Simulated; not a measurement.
# Ca2Mg4As4, PBE: a self-consistent calculation at fixed positions

Program: an electronic-structure code (development build), plane waves with its own PAW datasets. The cell is strained, with displaced atoms. It was generated, and needn't be a real material.

## Input

Lengths are in Å, energies in eV and positions fractional. Keys for the starting density, mixing and convergence are left out.

```yaml
crystal:
  lattice:
    - [6.549888, 3.903412, -0.009167]
    - [-2.13641, 3.822204, 0.032012]
    - [2.172913, 3.904005, 7.24853]
  atoms:
    - { symbol: Ca, position: [0.027571, 0.004397, 0.976108] }
    - { symbol: Ca, position: [0.469051, 0.520601, 0.032772] }
    - { symbol: Mg, position: [0.400307, 0.665239, 0.606262] }
    - { symbol: Mg, position: [0.850207, 0.21412, 0.631651] }
    - { symbol: Mg, position: [0.116547, 0.919636, 0.374787] }
    - { symbol: Mg, position: [0.66131, 0.270429, 0.362734] }
    - { symbol: As, position: [0.060802, 0.342586, 0.258821] }
    - { symbol: As, position: [0.578426, 0.857293, 0.250362] }
    - { symbol: As, position: [0.454533, 0.116494, 0.750674] }
    - { symbol: As, position: [0.942351, 0.605743, 0.750907] }
kpoints:
  mp_grid: { grid: [3, 4, 3], shift: [0.0, 0.5, 0.5] }
magnetization:
  spin_polarized: false
scf:
  occupations: { method: fermi_dirac }
  lower_state_search: "off"
hamiltonian:
  pseudopotentials: { kind: paw }
  xc: pbe
basis:
  ecutwfc: 420
```

## Result

- Free energy: -30759.9206 eV per cell, -3075.9921 eV per atom (its zero depends on the PAW datasets)
- Energy extrapolated to zero smearing: -30759.9206 eV per cell
- Valence electrons: 120
- k-points at the start of the run: 18
- Spin: not polarised

Electrons near each atom are the smooth valence density's integral over a sphere (radii in Å: Ca 1.40, Mg 1.40, As 1.40). The spheres may overlap, only waves up to 11 Å⁻¹ are summed, and the values aren't ionic charges.

| Atom | Electrons |
|---|---|
| Ca 1 | 8.39 |
| Ca 2 | 8.40 |
| Mg 3 | 9.03 |
| Mg 4 | 9.04 |
| Mg 5 | 9.53 |
| Mg 6 | 9.04 |
| As 7 | 14.46 |
| As 8 | 14.20 |
| As 9 | 14.21 |
| As 10 | 14.14 |

Long-wave Fourier components of the smooth valence density, as the integral over the cell of the density times exp(-iG·r), in electrons:

| h k l | d, Å | Re | Im |
|---|---|---|---|
| 0 0 1 | 7.237 | -9.39 | -1.45 |
| 1 0 0 | 6.751 | 0.30 | 2.92 |
| 1 0 1 | 6.736 | -0.32 | -4.00 |
| 0 1 1 | 4.206 | -3.51 | -0.81 |
| 0 1 0 | 4.173 | 4.18 | -5.63 |
| 1 0 -1 | 4.081 | 0.22 | -3.59 |
| 1 0 2 | 4.071 | -0.43 | 2.17 |
| 1 1 1 | 3.842 | -21.1 | 0.39 |
| 2 0 1 | 3.811 | -38.7 | 5.09 |
| 1 -1 0 | 3.751 | -12.8 | 5.56 |
| 0 0 2 | 3.618 | -33.4 | 1.00 |
| 1 1 2 | 3.409 | 44.9 | -0.61 |
| 1 1 0 | 3.377 | 0.40 | -7.91 |
| 2 0 0 | 3.376 | 40.3 | -3.25 |

This state isn't known to be the ground state.
